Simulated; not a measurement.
# Pa4O8, r2SCAN: a self-consistent calculation at fixed positions

Program: an electronic-structure code (development build), plane waves with its own PAW datasets. The cell is disordered. It was generated, and needn't be a real material.

## Input

Lengths are in Å, energies in eV and positions fractional. Keys for the starting density, mixing and convergence are left out.

```yaml
crystal:
  lattice:
    - [5.665908, -0.468925, 0.528906]
    - [0.47416, 5.85801, -0.480591]
    - [0.221489, -0.711818, 5.753846]
  atoms:
    - { symbol: Pa, position: [0.183044, 0.637748, 0.173979] }
    - { symbol: Pa, position: [0.390123, 0.479192, 0.607796] }
    - { symbol: Pa, position: [0.866607, 0.139662, 0.380732] }
    - { symbol: Pa, position: [0.431624, 0.047593, 0.891489] }
    - { symbol: O, position: [0.825896, 0.870032, 0.985897] }
    - { symbol: O, position: [0.881499, 0.336849, 0.02359] }
    - { symbol: O, position: [0.781831, 0.62992, 0.431087] }
    - { symbol: O, position: [0.759505, 0.609928, 0.137358] }
    - { symbol: O, position: [0.791307, 0.48623, 0.757412] }
    - { symbol: O, position: [0.001084, 0.835482, 0.592552] }
    - { symbol: O, position: [0.594416, 0.67536, 0.950701] }
    - { symbol: O, position: [0.344339, 0.03165, 0.332414] }
kpoints:
  mp_grid: { grid: [3, 3, 3], shift: [0.5, 0.0, 0.5] }
magnetization:
  spin_polarized: false
scf:
  occupations: { method: fermi_dirac, width: 0.1457 }
  lower_state_search: "off"
hamiltonian:
  pseudopotentials: { kind: paw }
  xc: r2scan
basis:
  ecutwfc: 500
```

## Result

- Free energy: -59161.6805 eV per cell, -4930.1400 eV per atom (its zero depends on the PAW datasets)
- Energy extrapolated to zero smearing: -59161.1048 eV per cell
- Valence electrons: 100
- k-points at the start of the run: 14
- Spin: not polarised

Electrons near each atom are the smooth valence density's integral over a sphere (radii in Å: Pa 1.40, O 0.95). The spheres may overlap, only waves up to 11 Å⁻¹ are summed, and the values aren't ionic charges.

| Atom | Electrons |
|---|---|
| Pa 1 | 9.68 |
| Pa 2 | 9.72 |
| Pa 3 | 9.53 |
| Pa 4 | 9.58 |
| O 5 | 5.50 |
| O 6 | 5.48 |
| O 7 | 5.51 |
| O 8 | 5.53 |
| O 9 | 5.50 |
| O 10 | 5.48 |
| O 11 | 5.65 |
| O 12 | 5.55 |

Long-wave Fourier components of the smooth valence density, as the integral over the cell of the density times exp(-iG·r), in electrons:

| h k l | d, Å | Re | Im |
|---|---|---|---|
| 0 1 0 | 5.777 | -7.31 | 10.9 |
| 1 0 0 | 5.653 | 1.76 | 11.7 |
| 0 0 1 | 5.628 | 5.03 | -4.15 |
| 0 1 -1 | 4.508 | -1.79 | 8.19 |
| 1 0 1 | 4.303 | -5.51 | -3.86 |
| 1 1 0 | 4.080 | -2.66 | -5.13 |
| 1 -1 0 | 4.002 | 2.12 | -8.84 |
| 1 0 -1 | 3.734 | -2.80 | 14.0 |
| 1 -1 1 | 3.706 | -3.53 | 9.19 |
| 0 1 1 | 3.680 | 0.86 | 1.40 |
| 1 1 -1 | 3.368 | -8.64 | -7.86 |
| 1 1 1 | 3.242 | -11.3 | -7.03 |
| 1 -1 -1 | 2.947 | -7.96 | -1.05 |
| 0 2 0 | 2.889 | 8.16 | -10.3 |

This state isn't known to be the ground state.
